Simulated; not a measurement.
# Sc2Ru4, r2SCAN: a self-consistent calculation at fixed positions

Program: an electronic-structure code (development build), plane waves with its own PAW datasets. The cell is a known structure type with other elements put in, then strained and with its atoms displaced. It was generated, and needn't be a real material.

## Input

Lengths are in Å, energies in eV and positions fractional. Keys for the starting density, mixing and convergence are left out.

```yaml
crystal:
  lattice:
    - [0.140002, 3.75882, 3.541847]
    - [3.805486, 0.070688, 3.611161]
    - [3.761699, 3.784346, 0.114475]
  atoms:
    - { symbol: Sc, position: [0.01787, 0.99533, 0.989561] }
    - { symbol: Sc, position: [0.227348, 0.25214, 0.293625] }
    - { symbol: Ru, position: [0.678225, 0.630349, 0.579694] }
    - { symbol: Ru, position: [0.124858, 0.654989, 0.623406] }
    - { symbol: Ru, position: [0.654222, 0.609717, 0.124041] }
    - { symbol: Ru, position: [0.596358, 0.112509, 0.654653] }
kpoints:
  mp_grid: { grid: [4, 4, 4], shift: [0.0, 0.0, 0.5] }
magnetization:
  spin_polarized: false
scf:
  occupations: { method: gaussian, width: 0.0831 }
  lower_state_search: "off"
hamiltonian:
  pseudopotentials: { kind: paw }
  xc: r2scan
basis:
  ecutwfc: 500
```

## Result

- Free energy: -27845.5237 eV per cell, -4640.9206 eV per atom (its zero depends on the PAW datasets)
- Energy extrapolated to zero smearing: -27845.5132 eV per cell
- Valence electrons: 86
- k-points at the start of the run: 32
- Spin: not polarised

Electrons near each atom are the smooth valence density's integral over a sphere (radii in Å: Sc 1.40, Ru 1.40). The spheres may overlap, only waves up to 11 Å⁻¹ are summed, and the values aren't ionic charges.

| Atom | Electrons |
|---|---|
| Sc 1 | 9.62 |
| Sc 2 | 9.61 |
| Ru 3 | 15.41 |
| Ru 4 | 15.46 |
| Ru 5 | 15.44 |
| Ru 6 | 15.40 |

Long-wave Fourier components of the smooth valence density, as its integral over the cell times exp(-iG·r), in electrons:

| h k l | d, Å | Re | Im |
|---|---|---|---|
| 1 1 1 | 4.343 | -8.98 | -8.59 |
| 0 1 0 | 4.236 | -7.47 | 11.2 |
| 0 0 1 | 4.160 | -11.8 | 8.69 |
| 1 0 0 | 4.126 | -4.51 | 10.5 |
| 1 0 1 | 3.735 | 1.31 | 0.40 |
| 0 1 1 | 3.709 | 1.16 | 3.23 |
| 1 1 0 | 3.516 | -5.68 | -1.32 |
| 1 1 2 | 2.666 | 10.7 | -5.53 |
| 1 2 1 | 2.619 | 10.4 | -4.01 |
| 1 -1 0 | 2.599 | 10.3 | -7.12 |
| 2 1 1 | 2.575 | 11.0 | 4.01 |
| 0 1 -1 | 2.546 | 10.2 | -5.80 |
| 1 0 -1 | 2.490 | 8.00 | 1.01 |
| 1 2 2 | 2.278 | 15.5 | -11.7 |

This state isn't known to be the ground state.
